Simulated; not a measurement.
# Zr4Ga, PBE with spin-orbit coupling: a self-consistent calculation at fixed positions

Program: an electronic-structure code (development build), plane waves with its own PAW datasets. The cell is a crystal's, with a point defect. It was generated, and needn't be a real material.

## Input

Lengths are in Å, energies in eV and positions fractional. Keys for the starting density, mixing and convergence are left out.

```yaml
crystal:
  lattice:
    - [0.162457, 6.737403, 0.028283]
    - [3.306258, 0.081228, 0.06813]
    - [1.574016, 1.700113, -5.975894]
  atoms:
    - { symbol: Zr, position: [0.171922, 0.338409, 0.320303] }
    - { symbol: Zr, position: [0.67044, 0.329226, 0.341769] }
    - { symbol: Zr, position: [0.314791, 0.659069, 0.679884] }
    - { symbol: Zr, position: [0.835872, 0.641679, 0.695921] }
    - { symbol: Ga, position: [0.000472, 0.994947, 0.001731] }
kpoints:
  mp_grid: { grid: [3, 6, 3], shift: [0.5, 0.5, 0.0] }
magnetization:
  noncollinear: true
  spin_orbit: true
scf:
  occupations: { method: fermi_dirac, width: 0.0444 }
hamiltonian:
  pseudopotentials: { kind: paw_fr }
  xc: pbe
basis:
  ecutwfc: 420
```

## Result

- Free energy: -20521.3261 eV per cell, -4104.2652 eV per atom (its zero depends on the PAW datasets)
- Energy extrapolated to zero smearing: -20521.3046 eV per cell
- Valence electrons: 61
- k-points at the start of the run: 27
- Spin: spinor wavefunctions, with every site's spin moment under 0.01 μB

Electrons near each atom are the smooth valence density's integral over a sphere (radii in Å: Zr 1.40, Ga 1.40). The spheres may overlap, only waves up to 11 Å⁻¹ are summed, and the values aren't ionic charges.

| Atom | Electrons |
|---|---|
| Zr 1 | 9.88 |
| Zr 2 | 9.89 |
| Zr 3 | 9.92 |
| Zr 4 | 9.89 |
| Ga 5 | 12.07 |

Long-wave Fourier components of the smooth valence density, as its integral over the cell times exp(-iG·r), in electrons:

| h k l | d, Å | Re | Im |
|---|---|---|---|
| 1 0 0 | 6.494 | 13.0 | -0.69 |
| 0 0 1 | 6.013 | -5.43 | 0.92 |
| 1 0 1 | 5.138 | 11.5 | 0.83 |
| 1 0 -1 | 3.926 | 11.1 | -0.66 |
| 2 0 0 | 3.247 | -4.80 | -0.47 |
| 2 0 1 | 3.235 | -2.90 | 0.47 |
| 0 1 0 | 3.217 | -4.11 | -0.37 |
| 0 1 1 | 3.151 | -3.25 | 0.30 |
| 1 0 2 | 3.052 | 5.88 | -0.05 |
| 0 0 2 | 3.007 | -4.91 | 1.46 |
| 1 1 1 | 2.984 | 7.93 | -0.01 |
| 1 -1 0 | 2.899 | 7.23 | -0.78 |
| 1 1 0 | 2.866 | 8.76 | 0.76 |
| 1 -1 -1 | 2.707 | 8.35 | 0.97 |

This state isn't known to be the ground state.
